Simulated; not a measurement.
# Cr2O2Cl2, r2SCAN with spin-orbit coupling: a self-consistent calculation at fixed positions

Program: an electronic-structure code (development build), plane waves with its own PAW datasets. The cell is a known structure type with other elements put in, then strained and with its atoms displaced. It was generated, and needn't be a real material.

## Input

Lengths are in Å, energies in eV and positions fractional. Keys for the starting density, mixing and convergence are left out.

```yaml
crystal:
  lattice:
    - [3.840439, 0.039995, 0.069204]
    - [0.033462, 3.163641, -0.016915]
    - [0.149766, -0.043753, 8.135508]
  atoms:
    - { symbol: Cr, position: [0.245758, 0.246218, 0.100267], spin: 3, spin_axis: [0.01841, -0.00538, 0.99982] }
    - { symbol: Cr, position: [0.736852, 0.763691, 0.898682], spin: 3, spin_axis: [0.01841, -0.00538, 0.99982] }
    - { symbol: O, position: [0.242224, 0.754709, 0.963651] }
    - { symbol: O, position: [0.750368, 0.261884, 0.037892] }
    - { symbol: Cl, position: [0.234809, 0.741209, 0.320736] }
    - { symbol: Cl, position: [0.750715, 0.25515, 0.685488] }
kpoints:
  mp_grid: { grid: [5, 6, 3], shift: [0.5, 0.0, 0.5] }
magnetization:
  noncollinear: true
  spin_orbit: true
scf:
  occupations: { method: fermi_dirac }
hamiltonian:
  pseudopotentials: { kind: paw_fr }
  xc: r2scan
total_charge: 1
basis:
  ecutwfc: 500
```

## Result

- Free energy: -10078.8906 eV per cell, -1679.8151 eV per atom (its zero depends on the PAW datasets)
- Energy extrapolated to zero smearing: -10078.8403 eV per cell
- Valence electrons: 53
- k-points at the start of the run: 90
- Spin: spinor wavefunctions
- Total spin moment of the cell: about (0.1, 0.0, 5.0) μB

Electrons near each atom are the smooth valence density's integral over a sphere (radii in Å: Cr 1.40, O 0.95, Cl 1.28). The spheres may overlap, only waves up to 11 Å⁻¹ are summed, and the values aren't ionic charges. The spin moments are the program's own, under a smooth weight round each atom that overlaps its neighbours', so an atom can show some of a neighbour's spin and they needn't add up to the total.

| Atom | Electrons | Spin moment (x, y, z), μB |
|---|---|---|
| Cr 1 | 13.79 | 0.04, -0.01, 2.41 |
| Cr 2 | 13.80 | 0.04, -0.01, 2.40 |
| O 3 | 5.78 | 0.01, 0.00, 0.43 |
| O 4 | 5.78 | 0.01, 0.00, 0.42 |
| Cl 5 | 6.09 | 0.00, 0.00, -0.09 |
| Cl 6 | 6.12 | 0.00, 0.00, -0.05 |

Long-wave Fourier components of the smooth valence density, as its integral over the cell times exp(-iG·r), in electrons:

| h k l | d, Å | Re | Im |
|---|---|---|---|
| 0 0 1 | 8.131 | 26.8 | 0.11 |
| 0 0 2 | 4.066 | 9.24 | 0.21 |
| 1 0 0 | 3.838 | 0.10 | 0.01 |
| 1 0 1 | 3.521 | -17.6 | -0.87 |
| 1 0 -1 | 3.423 | 16.5 | 1.00 |
| 0 1 0 | 3.163 | 0.51 | -0.04 |
| 0 1 -1 | 2.959 | 7.32 | -0.68 |
| 0 1 1 | 2.937 | -5.86 | 0.36 |
| 1 0 2 | 2.843 | -8.68 | -0.98 |
| 1 0 -2 | 2.741 | 8.35 | 0.29 |
| 0 0 3 | 2.710 | 6.38 | -0.48 |
| 0 1 -2 | 2.510 | 22.9 | -0.54 |
| 0 1 2 | 2.483 | -22.1 | 0.70 |
| 1 1 0 | 2.467 | -3.47 | -0.33 |

This state isn't known to be the ground state.
